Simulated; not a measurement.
# Th3, a composed functional: a self-consistent calculation at fixed positions

Program: an electronic-structure code (development build), plane waves with its own PAW datasets. The cell is a crystal's, with a point defect. It was generated, and needn't be a real material.

## Input

Lengths are in Å, energies in eV and positions fractional. Keys for the starting density, mixing and convergence are left out.

```yaml
crystal:
  lattice:
    - [5.606799, 3.18326, -0.211958]
    - [-1.872586, 3.189588, -0.04901]
    - [1.739204, 3.02374, 5.785173]
  atoms:
    - { symbol: Th, position: [0.058492, 0.329738, 0.262527] }
    - { symbol: Th, position: [0.403705, 0.079294, 0.797643] }
    - { symbol: Th, position: [0.926282, 0.745216, 0.747041] }
kpoints:
  mp_grid: { grid: [3, 5, 3], shift: [0.0, 0.5, 0.5] }
magnetization:
  spin_polarized: false
scf:
  occupations: { method: fermi_dirac }
  lower_state_search: "off"
hamiltonian:
  pseudopotentials: { kind: paw }
  xc: { exchange: r2scan, correlation: pbe }
basis:
  ecutwfc: 500
```

## Result

- Free energy: -39724.0941 eV per cell, -13241.3647 eV per atom (its zero depends on the PAW datasets)
- Energy extrapolated to zero smearing: -39724.0117 eV per cell
- Valence electrons: 36
- k-points at the start of the run: 23
- Spin: not polarised

Electrons near each atom are the smooth valence density's integral over a sphere (radii in Å: Th 1.40). The spheres may overlap, only waves up to 11 Å⁻¹ are summed, and the values aren't ionic charges.

| Atom | Electrons |
|---|---|
| Th 1 | 8.53 |
| Th 2 | 8.50 |
| Th 3 | 8.53 |

Long-wave Fourier components of the smooth valence density, as its integral over the cell times exp(-iG·r), in electrons:

| h k l | d, Å | Re | Im |
|---|---|---|---|
| 0 0 1 | 5.904 | 1.71 | 8.30 |
| 1 0 0 | 5.814 | 8.65 | -4.21 |
| 1 0 1 | 5.502 | -4.98 | -7.98 |
| 0 1 0 | 3.556 | 2.00 | -1.66 |
| 0 1 1 | 3.502 | -5.42 | 5.72 |
| 1 0 -1 | 3.461 | -0.40 | 2.92 |
| 1 0 2 | 3.264 | -2.94 | -0.05 |
| 1 -1 0 | 3.228 | -0.62 | -3.31 |
| 2 0 1 | 3.218 | -9.94 | 1.90 |
| 1 1 1 | 3.184 | -6.81 | -2.62 |
| 0 0 2 | 2.952 | -9.95 | 2.45 |
| 2 0 0 | 2.907 | 5.93 | 3.43 |
| 1 1 0 | 2.870 | -7.40 | 0.42 |
| 1 -1 -1 | 2.844 | -9.49 | -1.54 |

This state isn't known to be the ground state.
